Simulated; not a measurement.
# WCuAuS4, LDA +U with spin-orbit coupling: a self-consistent calculation at fixed positions

Program: an electronic-structure code (development build), plane waves with its own PAW datasets. The cell is a crystal's, with a point defect. It was generated, and needn't be a real material.

## Input

Lengths are in Å, energies in eV and positions fractional. Keys for the starting density, mixing and convergence are left out.

```yaml
crystal:
  lattice:
    - [-0.022809, 5.530015, 0.046919]
    - [5.483847, -0.022809, 0.106256]
    - [2.632264, 2.710216, -5.031628]
  atoms:
    - { symbol: W, position: [0.004442, 0.991035, 0.995719], spin: 1, spin_axis: [0.41834, 0.43073, -0.79967] }
    - { symbol: Cu, position: [0.986827, 0.496986, 0.016308], spin: 1, spin_axis: [0.41834, 0.43073, -0.79967] }
    - { symbol: Au, position: [0.490596, 0.987331, 0.002218] }
    - { symbol: S, position: [0.341861, 0.360012, 0.761088] }
    - { symbol: S, position: [0.635134, 0.109989, 0.254663] }
    - { symbol: S, position: [0.865873, 0.856737, 0.765971] }
    - { symbol: S, position: [0.131548, 0.654254, 0.224711] }
kpoints:
  mp_grid: { grid: [4, 4, 4], shift: [0.5, 0.5, 0.0] }
magnetization:
  noncollinear: true
  spin_orbit: true
scf:
  occupations: { method: fermi_dirac }
hamiltonian:
  pseudopotentials: { kind: paw_fr }
  xc: lda
  hubbard:
    projectors: all-electron-ortho-atomic
    sites:
      - { species: Cu, l: d, u_eff: 3.25 }
      - { species: W, l: d, u_eff: 2.02 }
total_charge: 2
basis:
  ecutwfc: 420
```

## Result

- Free energy: -33101.4466 eV per cell, -4728.7781 eV per atom (its zero depends on the PAW datasets)
- Energy extrapolated to zero smearing: -33101.3668 eV per cell
- Valence electrons: 74
- k-points at the start of the run: 64
- Spin: spinor wavefunctions, with every site's spin moment under 0.01 μB

Electrons near each atom are the smooth valence density's integral over a sphere (radii in Å: W 1.40, Cu 1.40, Au 1.40, S 1.32). The spheres may overlap, only waves up to 11 Å⁻¹ are summed, and the values aren't ionic charges.

| Atom | Electrons |
|---|---|
| W 1 | 12.83 |
| Cu 2 | 18.84 |
| Au 3 | 18.16 |
| S 4 | 5.28 |
| S 5 | 5.23 |
| S 6 | 5.34 |
| S 7 | 5.57 |

Eigenvalues of the Hubbard occupation matrices (spin and orbital together):

- W 1 5d: 0.41 0.41 0.45 0.45 0.47 0.47 0.51 0.51 0.53 0.53
- Cu 2 3d: 0.95 0.95 0.96 0.96 0.97 0.97 0.97 0.97 0.98 0.98

Long-wave Fourier components of the smooth valence density, as its integral over the cell times exp(-iG·r), in electrons:

| h k l | d, Å | Re | Im |
|---|---|---|---|
| 0 0 1 | 5.105 | 44.8 | -1.65 |
| 0 1 0 | 4.909 | 9.89 | 2.36 |
| 1 0 0 | 4.897 | 12.6 | -0.14 |
| 1 0 1 | 4.827 | 13.2 | -1.10 |
| 0 1 1 | 4.753 | 9.19 | 3.05 |
| 1 -1 0 | 3.910 | -20.6 | -1.27 |
| 1 1 1 | 3.876 | -20.4 | -2.49 |
| 1 1 0 | 3.147 | -19.8 | 7.64 |
| 1 -1 1 | 3.127 | -19.2 | 11.1 |
| 1 -1 -1 | 3.081 | -18.7 | -13.6 |
| 1 1 2 | 3.030 | -18.3 | -9.40 |
| 0 1 -1 | 2.943 | 3.46 | 0.57 |
| 1 0 -1 | 2.921 | 10.0 | 0.83 |
| 1 0 2 | 2.876 | 9.04 | -2.26 |

This state isn't known to be the ground state.
